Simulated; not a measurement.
# Na2B2Hg, r2SCANh: a self-consistent calculation at fixed positions

Program: an electronic-structure code (development build), plane waves with its own PAW datasets. The cell is a known structure type with other elements put in, then strained and with its atoms displaced. It was generated, and needn't be a real material.

## Input

Lengths are in Å, energies in eV and positions fractional. Keys for the starting density, mixing and convergence are left out.

```yaml
crystal:
  lattice:
    - [0.008197, 3.385609, -0.040024]
    - [3.329666, 0.008197, -0.046988]
    - [1.760436, 1.774845, -6.483958]
  atoms:
    - { symbol: Na, position: [0.289421, 0.294444, 0.365189] }
    - { symbol: Na, position: [0.721798, 0.720629, 0.650527] }
    - { symbol: B, position: [0.080125, 0.110429, 0.720307] }
    - { symbol: B, position: [0.896671, 0.926305, 0.237827] }
    - { symbol: Hg, position: [0.974638, 0.987792, 0.9748] }
kpoints:
  mp_grid: { grid: [4, 4, 2], shift: [0, 0, 0] }
magnetization:
  spin_polarized: false
scf:
  occupations: { method: gaussian, width: 0.0281 }
hamiltonian:
  pseudopotentials: { kind: paw }
  xc: r2scanh
basis:
  ecutwfc: 500
```

## Result

The hybrid ran on the mesh above. Its free energy and density were then corrected to a 6×6×3 mesh, by adding the change that an r2SCAN run showed between the two meshes.

- Free energy: -17104.1599 eV per cell, -3420.8320 eV per atom (its zero depends on the PAW datasets)
- Valence electrons: 44
- k-points at the start of the run: 20
- Spin: not polarised

Electrons near each atom are the smooth valence density's integral over a sphere (radii in Å: Na 1.40, B 1.15, Hg 1.40). The spheres may overlap, only waves up to 11 Å⁻¹ are summed, and the values aren't ionic charges.

| Atom | Electrons |
|---|---|
| Na 1 | 8.68 |
| Na 2 | 8.77 |
| B 3 | 3.85 |
| B 4 | 3.30 |
| Hg 5 | 19.71 |

Long-wave Fourier components of the smooth valence density, as its integral over the cell times exp(-iG·r), in electrons:

| h k l | d, Å | Re | Im |
|---|---|---|---|
| 0 0 1 | 6.437 | 7.00 | 3.29 |
| 1 0 1 | 3.293 | 5.52 | 5.28 |
| 1 0 0 | 3.255 | 12.9 | 2.38 |
| 0 1 1 | 3.245 | 5.97 | 3.99 |
| 0 0 2 | 3.219 | 6.62 | 3.63 |
| 0 1 0 | 3.201 | 12.5 | 0.82 |
| 1 0 2 | 2.689 | 20.6 | 2.80 |
| 0 1 2 | 2.667 | 20.8 | 2.16 |
| 1 0 -1 | 2.627 | 20.9 | 0.20 |
| 0 1 -1 | 2.595 | 20.8 | -0.57 |
| 1 1 1 | 2.378 | 21.2 | 2.52 |
| 1 -1 0 | 2.368 | 23.3 | 1.30 |
| 1 1 2 | 2.258 | 4.43 | 5.15 |
| 1 -1 -1 | 2.225 | 1.53 | -1.18 |

This state isn't known to be the ground state.
